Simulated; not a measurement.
# O4Bi2IEr, r2SCAN: a self-consistent calculation at fixed positions

Program: an electronic-structure code (development build), plane waves with its own PAW datasets. The cell is a slab in vacuum. It was generated, and needn't be a real material.

## Input

Lengths are in Å, energies in eV and positions fractional. Keys for the starting density, mixing and convergence are left out.

```yaml
crystal:
  lattice:
    - [3.894033, 0.0, 0.0]
    - [0.182454, 9.493603, 0.0]
    - [0.0, 0.0, 14.688719]
  atoms:
    - { symbol: O, position: [0.06277, 0.876128, 0.201096] }
    - { symbol: O, position: [0.560662, 0.858575, 0.060657] }
    - { symbol: O, position: [0.999765, 0.147901, 0.231929] }
    - { symbol: O, position: [0.585659, 0.151977, 0.058811] }
    - { symbol: Bi, position: [0.54879, 0.781015, 0.200629] }
    - { symbol: Bi, position: [0.487339, 0.282413, 0.187109] }
    - { symbol: I, position: [0.949902, 0.493991, 0.075735] }
    - { symbol: Er, position: [0.04997, 0.008212, 0.073115] }
kpoints:
  mp_grid: { grid: [5, 2, 1], shift: [0.0, 0.0, 0.0] }
magnetization:
  spin_polarized: true
scf:
  occupations: { method: gaussian, width: 0.0196 }
hamiltonian:
  pseudopotentials: { kind: paw }
  xc: r2scan
basis:
  ecutwfc: 500
```

## Result

- Free energy: -46725.1852 eV per cell, -5840.6481 eV per atom (its zero depends on the PAW datasets)
- Energy extrapolated to zero smearing: -46725.1852 eV per cell
- Valence electrons: 93
- k-points at the start of the run: 6
- Spin: collinear
- Total spin moment of the cell: about 3.0 μB

Electrons near each atom are the smooth valence density's integral over a sphere (radii in Å: O 0.95, Bi 1.40, I 1.40, Er 1.40). The spheres may overlap, only waves up to 11 Å⁻¹ are summed, and the values aren't ionic charges. The spin moments are the program's own, from other spheres that don't overlap.

| Atom | Electrons | Spin moment, μB |
|---|---|---|
| O 1 | 5.73 | 0.00 |
| O 2 | 5.61 | 0.02 |
| O 3 | 5.49 | 0.00 |
| O 4 | 5.60 | 0.02 |
| Bi 5 | 12.75 | 0.00 |
| Bi 6 | 12.56 | 0.00 |
| I 7 | 15.08 | 0.00 |
| Er 8 | 19.73 | 2.93 |

Long-wave Fourier components of the smooth valence density, as its integral over the cell times exp(-iG·r), in electrons:

| h k l | d, Å | Re | Im |
|---|---|---|---|
| 0 0 1 | 14.689 | 57.6 | -60.2 |
| 0 1 0 | 9.494 | 19.4 | -2.62 |
| 0 1 1 | 7.973 | 10.8 | -13.9 |
| 0 1 -1 | 7.973 | 13.2 | 9.97 |
| 0 0 2 | 7.344 | -0.57 | -58.0 |
| 0 1 2 | 5.809 | -0.34 | -11.8 |
| 0 1 -2 | 5.809 | 2.65 | 9.38 |
| 0 0 3 | 4.896 | -15.5 | -21.9 |
| 0 2 0 | 4.747 | 6.33 | 8.05 |
| 0 2 1 | 4.517 | 25.0 | 10.6 |
| 0 2 -1 | 4.517 | 10.0 | -3.84 |
| 0 1 3 | 4.352 | -1.38 | -5.13 |
| 0 1 -3 | 4.352 | 2.57 | 3.58 |
| 0 2 2 | 3.987 | 36.9 | -15.0 |

This state isn't known to be the ground state. An open f shell has many self-consistent states, and a run often ends in a higher one.
